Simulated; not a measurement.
# WK3F5, a composed functional: a self-consistent calculation at fixed positions

Program: an electronic-structure code (development build), plane waves with its own PAW datasets. The cell is a crystal's, with a point defect. It was generated, and needn't be a real material.

## Input

Lengths are in Å, energies in eV and positions fractional. Keys for the starting density, mixing and convergence are left out.

```yaml
crystal:
  lattice:
    - [0.129821, 4.134863, 4.273132]
    - [4.395167, -0.040299, 4.443251]
    - [4.512002, 4.421817, -0.157133]
  atoms:
    - { symbol: W, position: [0.970135, 0.014801, 0.997651] }
    - { symbol: K, position: [0.268486, 0.237898, 0.245065] }
    - { symbol: K, position: [0.741775, 0.748576, 0.782366] }
    - { symbol: K, position: [0.492338, 0.526206, 0.486545] }
    - { symbol: F, position: [0.793211, 0.239277, 0.176327] }
    - { symbol: F, position: [0.243298, 0.766615, 0.203604] }
    - { symbol: F, position: [0.197016, 0.8048, 0.771256] }
    - { symbol: F, position: [0.783177, 0.244226, 0.762235] }
    - { symbol: F, position: [0.196602, 0.194429, 0.787929] }
kpoints:
  mp_grid: { grid: [4, 4, 4], shift: [0.0, 0.0, 0.0] }
magnetization:
  spin_polarized: false
scf:
  occupations: { method: fermi_dirac }
  lower_state_search: "off"
hamiltonian:
  pseudopotentials: { kind: paw }
  xc: { exchange: r2scan, correlation: pbesol }
basis:
  ecutwfc: 500
```

## Result

- Free energy: -19106.9555 eV per cell, -2122.9951 eV per atom (its zero depends on the PAW datasets)
- Energy extrapolated to zero smearing: -19106.8337 eV per cell
- Valence electrons: 76
- k-points at the start of the run: 36
- Spin: not polarised

Electrons near each atom are the smooth valence density's integral over a sphere (radii in Å: W 1.40, K 1.40, F 0.96). The spheres may overlap, only waves up to 11 Å⁻¹ are summed, and the values aren't ionic charges.

| Atom | Electrons |
|---|---|
| W 1 | 13.71 |
| K 2 | 7.83 |
| K 3 | 7.83 |
| K 4 | 7.94 |
| F 5 | 6.88 |
| F 6 | 6.79 |
| F 7 | 6.82 |
| F 8 | 6.87 |
| F 9 | 6.89 |

Long-wave Fourier components of the smooth valence density, as its integral over the cell times exp(-iG·r), in electrons:

| h k l | d, Å | Re | Im |
|---|---|---|---|
| 0 0 1 | 5.267 | 13.3 | 6.36 |
| 0 1 0 | 5.079 | 10.0 | -5.92 |
| 1 1 1 | 5.020 | 11.2 | -3.89 |
| 1 0 0 | 4.820 | 9.73 | -4.21 |
| 1 1 0 | 4.427 | 23.1 | -6.58 |
| 0 1 1 | 4.383 | 11.8 | 0.66 |
| 1 0 1 | 4.284 | 9.92 | 7.18 |
| 0 1 -1 | 3.201 | 18.5 | -5.61 |
| 1 1 2 | 3.155 | 8.88 | -2.35 |
| 1 2 1 | 3.124 | 19.8 | -4.76 |
| 1 0 -1 | 3.105 | 19.7 | -2.09 |
| 1 -1 0 | 2.980 | 7.05 | 1.18 |
| 2 1 1 | 2.970 | 18.2 | -0.80 |
| 1 1 -1 | 2.727 | 1.14 | 3.01 |

This state isn't known to be the ground state.
